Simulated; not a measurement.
# CZn, LDA +U with spin-orbit coupling: a self-consistent calculation at fixed positions

Program: an electronic-structure code (development build), plane waves with its own PAW datasets. The cell is a known structure type with other elements put in, at an estimated volume. It was generated, and needn't be a real material.

## Input

Lengths are in Å, energies in eV and positions fractional. Keys for the starting density, mixing and convergence are left out.

```yaml
crystal:
  lattice:
    - [2.743456, 0.0, 0.0]
    - [0.0, 2.743456, 0.0]
    - [0.0, 0.0, 2.743456]
  atoms:
    - { symbol: C, position: [0.0, 0.0, 0.0] }
    - { symbol: Zn, position: [0.5, 0.5, 0.5] }
kpoints:
  mp_grid: { grid: [7, 7, 7], shift: [0.5, 0.5, 0.5] }
magnetization:
  noncollinear: true
  spin_orbit: true
scf:
  occupations: { method: fermi_dirac, width: 0.1357 }
hamiltonian:
  pseudopotentials: { kind: paw_fr }
  xc: lda
  hubbard:
    projectors: all-electron-ortho-atomic
    sites: [{ species: Zn, l: d, u_eff: 8.08 }]
basis:
  ecutwfc: 420
```

## Result

- Free energy: -3485.2004 eV per cell, -1742.6002 eV per atom (its zero depends on the PAW datasets)
- Energy extrapolated to zero smearing: -3485.1794 eV per cell
- Valence electrons: 16
- k-points at the start of the run: 20
- Spin: spinor wavefunctions, with every site's spin moment under 0.01 μB

Electrons near each atom are the smooth valence density's integral over a sphere (radii in Å: C 1.06, Zn 1.40). The spheres may overlap, only waves up to 11 Å⁻¹ are summed, and the values aren't ionic charges.

| Atom | Electrons |
|---|---|
| C 1 | 3.41 |
| Zn 2 | 11.51 |

Eigenvalues of the Hubbard occupation matrices (spin and orbital together):

- Zn 2 3d: 0.99 0.99 0.99 0.99 0.99 0.99 1.00 1.00 1.00 1.00

Long-wave Fourier components of the smooth valence density, as its integral over the cell times exp(-iG·r), in electrons:

| h k l | d, Å | Re | Im |
|---|---|---|---|
| 0 0 1 | 2.744 | -5.96 | 0.00 |
| 0 1 0 | 2.744 | -5.96 | 0.00 |
| 1 0 0 | 2.744 | -5.96 | 0.00 |
| 0 1 1 | 1.940 | 7.25 | 0.00 |
| 0 1 -1 | 1.940 | 7.25 | 0.00 |
| 1 0 1 | 1.940 | 7.25 | 0.00 |
| 1 0 -1 | 1.940 | 7.25 | 0.00 |
| 1 1 0 | 1.940 | 7.25 | 0.00 |
| 1 -1 0 | 1.940 | 7.25 | 0.00 |
| 1 1 1 | 1.584 | -4.68 | 0.00 |
| 1 1 -1 | 1.584 | -4.68 | 0.00 |
| 1 -1 1 | 1.584 | -4.68 | 0.00 |
| 1 -1 -1 | 1.584 | -4.68 | 0.00 |
| 0 0 2 | 1.372 | 4.66 | 0.00 |

This state isn't known to be the ground state.
